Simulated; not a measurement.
# PbPd2Y, LDA: a self-consistent calculation at fixed positions

Program: an electronic-structure code (development build), plane waves with its own PAW datasets. The cell is strained, with displaced atoms. It was generated, and needn't be a real material.

## Input

Lengths are in Å, energies in eV and positions fractional. Keys for the starting density, mixing and convergence are left out.

```yaml
crystal:
  lattice:
    - [-0.01881, 3.289965, 3.350977]
    - [3.393376, -0.01824, 3.350407]
    - [3.404665, 3.300684, -0.029529]
  atoms:
    - { symbol: Pb, position: [0.992637, 0.980645, 0.023642] }
    - { symbol: Pd, position: [0.262948, 0.227615, 0.214754] }
    - { symbol: Pd, position: [0.74055, 0.720881, 0.786567] }
    - { symbol: "Y", position: [0.506077, 0.49386, 0.478855] }
kpoints:
  mp_grid: { grid: [5, 5, 5], shift: [0.5, 0.5, 0.5] }
magnetization:
  spin_polarized: false
scf:
  occupations: { method: gaussian, width: 0.0393 }
  lower_state_search: "off"
hamiltonian:
  pseudopotentials: { kind: paw }
  xc: lda
basis:
  ecutwfc: 420
```

## Result

- Free energy: -29039.8778 eV per cell, -7259.9694 eV per atom (its zero depends on the PAW datasets)
- Energy extrapolated to zero smearing: -29039.8772 eV per cell
- Valence electrons: 61
- k-points at the start of the run: 63
- Spin: not polarised

Electrons near each atom are the smooth valence density's integral over a sphere (radii in Å: Pb 1.40, Pd 1.40, Y 1.40). The spheres may overlap, only waves up to 11 Å⁻¹ are summed, and the values aren't ionic charges.

| Atom | Electrons |
|---|---|
| Pb 1 | 12.23 |
| Pd 2 | 17.39 |
| Pd 3 | 17.38 |
| Y 4 | 9.03 |

Long-wave Fourier components of the smooth valence density, as the integral over the cell of the density times exp(-iG·r), in electrons:

| h k l | d, Å | Re | Im |
|---|---|---|---|
| 0 0 1 | 3.898 | 8.78 | -2.32 |
| 0 1 0 | 3.881 | 1.97 | 0.79 |
| 1 0 0 | 3.881 | 0.67 | 0.71 |
| 1 1 1 | 3.853 | -0.98 | -1.25 |
| 0 1 1 | 3.408 | -10.3 | -3.14 |
| 1 1 0 | 3.365 | -10.8 | -2.41 |
| 1 0 1 | 3.304 | -10.8 | 0.10 |
| 1 0 -1 | 2.405 | 27.4 | 0.32 |
| 1 2 1 | 2.384 | 27.0 | 7.10 |
| 1 -1 0 | 2.375 | 27.7 | -3.91 |
| 1 1 2 | 2.370 | 26.3 | 2.74 |
| 0 1 -1 | 2.368 | 26.8 | 4.10 |
| 2 1 1 | 2.348 | 27.3 | 3.20 |
| 0 1 2 | 2.052 | -4.79 | -2.64 |

This state isn't known to be the ground state.
